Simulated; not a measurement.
# Li4Se2, PBE: a self-consistent calculation at fixed positions

Program: an electronic-structure code (development build), plane waves with its own PAW datasets. The cell is a crystal's, with a point defect. It was generated, and needn't be a real material.

## Input

Lengths are in Å, energies in eV and positions fractional. Keys for the starting density, mixing and convergence are left out.

```yaml
crystal:
  lattice:
    - [-2.902752, -0.050617, 2.782094]
    - [3.033763, 0.027257, 2.913105]
    - [0.077874, 6.003192, -0.02336]
  atoms:
    - { symbol: Li, position: [0.04217, 0.021288, 0.013543] }
    - { symbol: Se, position: [0.47776, 0.472107, 0.495101] }
    - { symbol: Li, position: [0.965063, 0.564382, 0.242009] }
    - { symbol: Li, position: [0.466612, 0.997686, 0.762414] }
    - { symbol: Li, position: [0.008878, 0.508471, 0.757476] }
    - { symbol: Se, position: [0.483549, 0.977185, 0.242911] }
kpoints:
  mp_grid: { grid: [5, 4, 3], shift: [0.5, 0.5, 0.0] }
magnetization:
  spin_polarized: true
scf:
  occupations: { method: gaussian, width: 0.0318 }
hamiltonian:
  pseudopotentials: { kind: paw }
  xc: pbe
basis:
  ecutwfc: 420
```

## Result

- Free energy: -11758.5533 eV per cell, -1959.7589 eV per atom (its zero depends on the PAW datasets)
- Energy extrapolated to zero smearing: -11758.5528 eV per cell
- Valence electrons: 44
- k-points at the start of the run: 30
- Spin: collinear, with every site's spin moment under 0.01 μB

Electrons near each atom are the smooth valence density's integral over a sphere (radii in Å: Li 1.40, Se 1.40). The spheres may overlap, only waves up to 11 Å⁻¹ are summed, and the values aren't ionic charges.

| Atom | Electrons |
|---|---|
| Li 1 | 3.07 |
| Se 2 | 15.14 |
| Li 3 | 2.82 |
| Li 4 | 2.74 |
| Li 5 | 2.76 |
| Se 6 | 15.09 |

Long-wave Fourier components of the smooth valence density, as its integral over the cell times exp(-iG·r), in electrons:

| h k l | d, Å | Re | Im |
|---|---|---|---|
| 0 0 1 | 6.002 | -10.7 | -12.4 |
| 0 1 0 | 4.202 | 0.22 | 0.34 |
| 1 0 0 | 4.016 | -21.0 | -3.79 |
| 0 1 1 | 3.462 | 16.5 | -7.80 |
| 0 1 -1 | 3.423 | 11.8 | 11.7 |
| 1 0 -1 | 3.376 | 13.2 | -8.87 |
| 1 0 1 | 3.301 | 12.3 | 10.7 |
| 0 0 2 | 3.001 | -3.55 | -0.50 |
| 1 -1 0 | 2.965 | -3.20 | -1.64 |
| 1 1 0 | 2.845 | -3.75 | 0.15 |
| 1 -1 -1 | 2.687 | -8.74 | -7.54 |
| 1 -1 1 | 2.631 | -9.25 | 7.46 |
| 1 1 -1 | 2.580 | -6.54 | -11.1 |
| 1 1 1 | 2.562 | -10.2 | 3.56 |

This state isn't known to be the ground state.
